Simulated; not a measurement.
# In3La, PBE: a self-consistent calculation at fixed positions

Program: an electronic-structure code (development build), plane waves with its own PAW datasets. The cell is a known structure type with other elements put in, at an estimated volume. It was generated, and needn't be a real material.

## Input

Lengths are in Å, energies in eV and positions fractional. Keys for the starting density, mixing and convergence are left out.

```yaml
crystal:
  lattice:
    - [4.643779, 0.0, 0.0]
    - [0.0, 4.643779, 0.0]
    - [0.0, 0.0, 4.643779]
  atoms:
    - { symbol: In, position: [0.0, 0.5, 0.5] }
    - { symbol: In, position: [0.5, 0.0, 0.5] }
    - { symbol: In, position: [0.5, 0.5, 0.0] }
    - { symbol: La, position: [0.0, 0.0, 0.0] }
kpoints:
  mp_grid: { grid: [4, 4, 4], shift: [0.0, 0.0, 0.0] }
magnetization:
  spin_polarized: false
scf:
  occupations: { method: fermi_dirac }
  lower_state_search: "off"
hamiltonian:
  pseudopotentials: { kind: paw }
  xc: pbe
basis:
  ecutwfc: 420
```

## Result

- Free energy: -23045.4732 eV per cell, -5761.3683 eV per atom (its zero depends on the PAW datasets)
- Energy extrapolated to zero smearing: -23045.4365 eV per cell
- Valence electrons: 50
- k-points at the start of the run: 10
- Spin: not polarised

Electrons near each atom are the smooth valence density's integral over a sphere (radii in Å: In 1.40, La 1.40). The spheres may overlap, only waves up to 11 Å⁻¹ are summed, and the values aren't ionic charges.

| Atom | Electrons |
|---|---|
| In 1 | 11.51 |
| In 2 | 11.51 |
| In 3 | 11.51 |
| La 4 | 8.33 |

Long-wave Fourier components of the smooth valence density, as its integral over the cell times exp(-iG·r), in electrons:

| h k l | d, Å | Re | Im |
|---|---|---|---|
| 0 0 1 | 4.644 | -3.13 | 0.00 |
| 0 1 0 | 4.644 | -3.13 | 0.00 |
| 1 0 0 | 4.644 | -3.13 | 0.00 |
| 0 1 1 | 3.284 | -3.59 | 0.00 |
| 0 1 -1 | 3.284 | -3.59 | 0.00 |
| 1 0 1 | 3.284 | -3.59 | 0.00 |
| 1 0 -1 | 3.284 | -3.59 | 0.00 |
| 1 1 0 | 3.284 | -3.59 | 0.00 |
| 1 -1 0 | 3.284 | -3.59 | 0.00 |
| 1 1 1 | 2.681 | 23.5 | 0.00 |
| 1 1 -1 | 2.681 | 23.5 | 0.00 |
| 1 -1 1 | 2.681 | 23.5 | 0.00 |
| 1 -1 -1 | 2.681 | 23.5 | 0.00 |
| 0 0 2 | 2.322 | 19.5 | 0.00 |

This state isn't known to be the ground state.
